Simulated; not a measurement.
# Pd3Nd, r2SCAN: a self-consistent calculation at fixed positions

Program: an electronic-structure code (development build), plane waves with its own PAW datasets. The cell is strained, with displaced atoms. It was generated, and needn't be a real material.

## Input

Lengths are in Å, energies in eV and positions fractional. Keys for the starting density, mixing and convergence are left out.

```yaml
crystal:
  lattice:
    - [4.112227, 0.015836, -0.057502]
    - [0.015836, 4.179517, 0.01472]
    - [-0.057502, 0.01472, 4.119646]
  atoms:
    - { symbol: Pd, position: [0.008323, 0.504672, 0.443682] }
    - { symbol: Pd, position: [0.504081, 0.971948, 0.513983] }
    - { symbol: Pd, position: [0.525867, 0.501147, 0.990997] }
    - { symbol: Nd, position: [0.006489, 0.976598, 0.975108] }
kpoints:
  mp_grid: { grid: [5, 4, 5], shift: [0.5, 0.5, 0.0] }
magnetization:
  spin_polarized: false
scf:
  occupations: { method: fermi_dirac, width: 0.0184 }
  lower_state_search: standard
hamiltonian:
  pseudopotentials: { kind: paw }
  xc: r2scan
basis:
  ecutwfc: 500
```

## Result

- Free energy: -28302.4422 eV per cell, -7075.6105 eV per atom (its zero depends on the PAW datasets)
- Energy extrapolated to zero smearing: -28302.4266 eV per cell
- Valence electrons: 68
- k-points at the start of the run: 50
- Spin: not polarised

Electrons near each atom are the smooth valence density's integral over a sphere (radii in Å: Pd 1.40, Nd 1.40). The spheres may overlap, only waves up to 11 Å⁻¹ are summed, and the values aren't ionic charges.

| Atom | Electrons |
|---|---|
| Pd 1 | 17.38 |
| Pd 2 | 17.38 |
| Pd 3 | 17.38 |
| Nd 4 | 11.70 |

Long-wave Fourier components of the smooth valence density, as its integral over the cell times exp(-iG·r), in electrons:

| h k l | d, Å | Re | Im |
|---|---|---|---|
| 0 1 0 | 4.179 | -5.52 | 4.37 |
| 0 0 1 | 4.118 | -4.40 | -1.47 |
| 1 0 0 | 4.111 | -5.05 | 1.56 |
| 1 0 -1 | 2.951 | -4.07 | 6.56 |
| 0 1 1 | 2.944 | -5.98 | 4.02 |
| 1 1 0 | 2.942 | -5.18 | -2.04 |
| 0 1 -1 | 2.923 | -5.55 | -6.60 |
| 1 -1 0 | 2.919 | -5.15 | -0.41 |
| 1 0 1 | 2.870 | -4.65 | -2.74 |
| 1 1 -1 | 2.411 | 31.6 | -4.13 |
| 1 -1 -1 | 2.410 | 31.8 | -8.11 |
| 1 1 1 | 2.377 | 31.9 | 3.19 |
| 1 -1 1 | 2.354 | 31.1 | -0.67 |
| 0 2 0 | 2.090 | 26.5 | 3.14 |

This state isn't known to be the ground state.
